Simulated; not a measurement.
# Ti2N2Br2, a composed functional: a self-consistent calculation at fixed positions

Program: an electronic-structure code (development build), plane waves with its own PAW datasets. The cell is strained, with displaced atoms. It was generated, and needn't be a real material.

## Input

Lengths are in Å, energies in eV and positions fractional. Keys for the starting density, mixing and convergence are left out.

```yaml
crystal:
  lattice:
    - [3.887433, -0.004514, 0.001344]
    - [-0.00385, 3.317378, -0.0154]
    - [0.002853, -0.038314, 8.187394]
  atoms:
    - { symbol: Ti, position: [0.999938, 0.503667, 0.07956], spin: 1.0 }
    - { symbol: Ti, position: [0.51908, 0.994599, 0.911799], spin: 1.0 }
    - { symbol: "N", position: [0.995554, 0.010802, 0.948301], spin: 0.0 }
    - { symbol: "N", position: [0.509326, 0.488744, 0.055859], spin: 0.0 }
    - { symbol: Br, position: [0.983942, 0.98757, 0.330644], spin: 0.0 }
    - { symbol: Br, position: [0.514609, 0.490496, 0.664284], spin: 0.0 }
kpoints:
  mp_grid: { grid: [3, 3, 1], shift: [0, 0, 0] }
magnetization:
  spin_polarized: true
scf:
  occupations: { method: fermi_dirac }
hamiltonian:
  pseudopotentials: { kind: paw }
  xc: { exchange: pbe, correlation: pbe, exx: { coeff: 0.382 } }
basis:
  ecutwfc: 420
```

## Result

The hybrid ran on the mesh above. Its free energy and density were then corrected to a 5×5×3 mesh, by adding the change that a PBE run showed between the two meshes.

- Free energy: -11346.9826 eV per cell, -1891.1638 eV per atom (its zero depends on the PAW datasets)
- Valence electrons: 48
- k-points at the start of the run: 5
- Spin: collinear, with every site's spin moment under 0.01 μB

Electrons near each atom are the smooth valence density's integral over a sphere (radii in Å: Ti 1.40, N 1.02, Br 1.40). The spheres may overlap, only waves up to 11 Å⁻¹ are summed, and the values aren't ionic charges.

| Atom | Electrons |
|---|---|
| Ti 1 | 11.69 |
| Ti 2 | 11.56 |
| N 3 | 5.16 |
| N 4 | 5.10 |
| Br 5 | 6.14 |
| Br 6 | 6.14 |

Long-wave Fourier components of the smooth valence density, as the integral over the cell of the density times exp(-iG·r), in electrons:

| h k l | d, Å | Re | Im |
|---|---|---|---|
| 0 0 1 | 8.187 | 21.6 | 0.27 |
| 0 0 2 | 4.094 | 10.6 | 0.17 |
| 1 0 0 | 3.887 | 0.08 | 2.19 |
| 1 0 1 | 3.513 | -0.02 | -10.8 |
| 1 0 -1 | 3.511 | 0.82 | 12.5 |
| 0 1 -1 | 3.084 | -0.40 | -4.50 |
| 0 1 1 | 3.065 | 0.23 | 4.23 |
| 1 0 2 | 2.820 | -0.02 | -2.98 |
| 1 0 -2 | 2.818 | 1.31 | 3.68 |
| 0 0 3 | 2.729 | 8.17 | 0.08 |
| 0 1 -2 | 2.589 | -0.28 | -18.4 |
| 0 1 2 | 2.566 | -0.90 | 17.8 |
| 1 -1 0 | 2.526 | -2.40 | 0.45 |
| 1 1 0 | 2.521 | -2.44 | 0.87 |

This state isn't known to be the ground state. A hybrid can settle in a wrong state on a partly filled d or f shell, so these values are doubtful.
